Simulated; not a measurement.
# O5Li5Bi, a composed functional: a self-consistent calculation at fixed positions

Program: an electronic-structure code (development build), plane waves with its own PAW datasets. The cell is a known structure type with other elements put in, at an estimated volume, with no exact symmetry. It was generated, and needn't be a real material.

## Input

Lengths are in Å, energies in eV and positions fractional. Keys for the starting density, mixing and convergence are left out.

```yaml
crystal:
  lattice:
    - [0.00522045, 4.13226839, -0.04355049]
    - [4.80047503, -2.05986488, 0.02060753]
    - [1.91227004, 0.06129536, -5.57083552]
  atoms:
    - { symbol: O, position: [0.506348, 0.987389, 0.928423] }
    - { symbol: O, position: [0.796828, 0.673533, 0.27295] }
    - { symbol: Li, position: [0.271057, 0.552486, 0.343299] }
    - { symbol: Bi, position: [0.013084, 0.999147, 0.983053] }
    - { symbol: Li, position: [0.718618, 0.413039, 0.673789] }
    - { symbol: O, position: [0.17706, 0.337711, 0.635466] }
    - { symbol: Li, position: [0.994739, 0.940538, 0.44144] }
    - { symbol: Li, position: [0.661507, 0.289939, 0.178767] }
    - { symbol: O, position: [0.863128, 0.69202, 0.810398] }
    - { symbol: O, position: [0.109268, 0.258864, 0.147591] }
    - { symbol: Li, position: [0.29552, 0.598195, 0.83067] }
kpoints:
  mp_grid: { grid: [5, 4, 3], shift: [0.0, 0.5, 0.5] }
magnetization:
  spin_polarized: false
scf:
  occupations: { method: gaussian, width: 0.0169 }
  lower_state_search: "off"
hamiltonian:
  pseudopotentials: { kind: paw }
  xc: { exchange: rpbe, correlation: pbe }
basis:
  ecutwfc: 420
```

## Result

- Free energy: -16287.7429 eV per cell, -1480.7039 eV per atom (its zero depends on the PAW datasets)
- Energy extrapolated to zero smearing: -16287.7429 eV per cell
- Valence electrons: 60
- k-points at the start of the run: 30
- Spin: not polarised

Electrons near each atom are the smooth valence density's integral over a sphere (radii in Å: O 0.95, Li 1.40, Bi 1.40). The spheres may overlap, only waves up to 11 Å⁻¹ are summed, and the values aren't ionic charges.

| Atom | Electrons |
|---|---|
| O 1 | 5.76 |
| O 2 | 5.81 |
| Li 3 | 3.90 |
| Bi 4 | 13.87 |
| Li 5 | 3.75 |
| O 6 | 5.72 |
| Li 7 | 3.56 |
| Li 8 | 3.15 |
| O 9 | 5.74 |
| O 10 | 5.90 |
| Li 11 | 3.58 |

Long-wave Fourier components of the smooth valence density, as the integral over the cell of the density times exp(-iG·r), in electrons:

| h k l | d, Å | Re | Im |
|---|---|---|---|
| 0 0 1 | 5.569 | 15.4 | 2.49 |
| 0 1 0 | 4.543 | 3.91 | -0.13 |
| 0 1 1 | 4.263 | 13.4 | 1.01 |
| 1 -1 0 | 3.767 | 15.1 | 0.04 |
| 1 0 0 | 3.755 | 15.3 | 0.21 |
| 1 0 1 | 3.361 | 5.54 | -0.34 |
| 1 -1 -1 | 3.302 | 1.64 | 2.16 |
| 0 1 -1 | 3.066 | 14.2 | 0.14 |
| 1 -1 1 | 2.966 | 2.36 | -3.96 |
| 1 0 -1 | 2.913 | 1.19 | 2.49 |
| 0 1 2 | 2.817 | 0.93 | 2.21 |
| 0 0 2 | 2.785 | -1.98 | 2.04 |
| 1 1 1 | 2.498 | -0.52 | -4.20 |
| 1 -2 -1 | 2.481 | 3.15 | 3.30 |

This state isn't known to be the ground state.
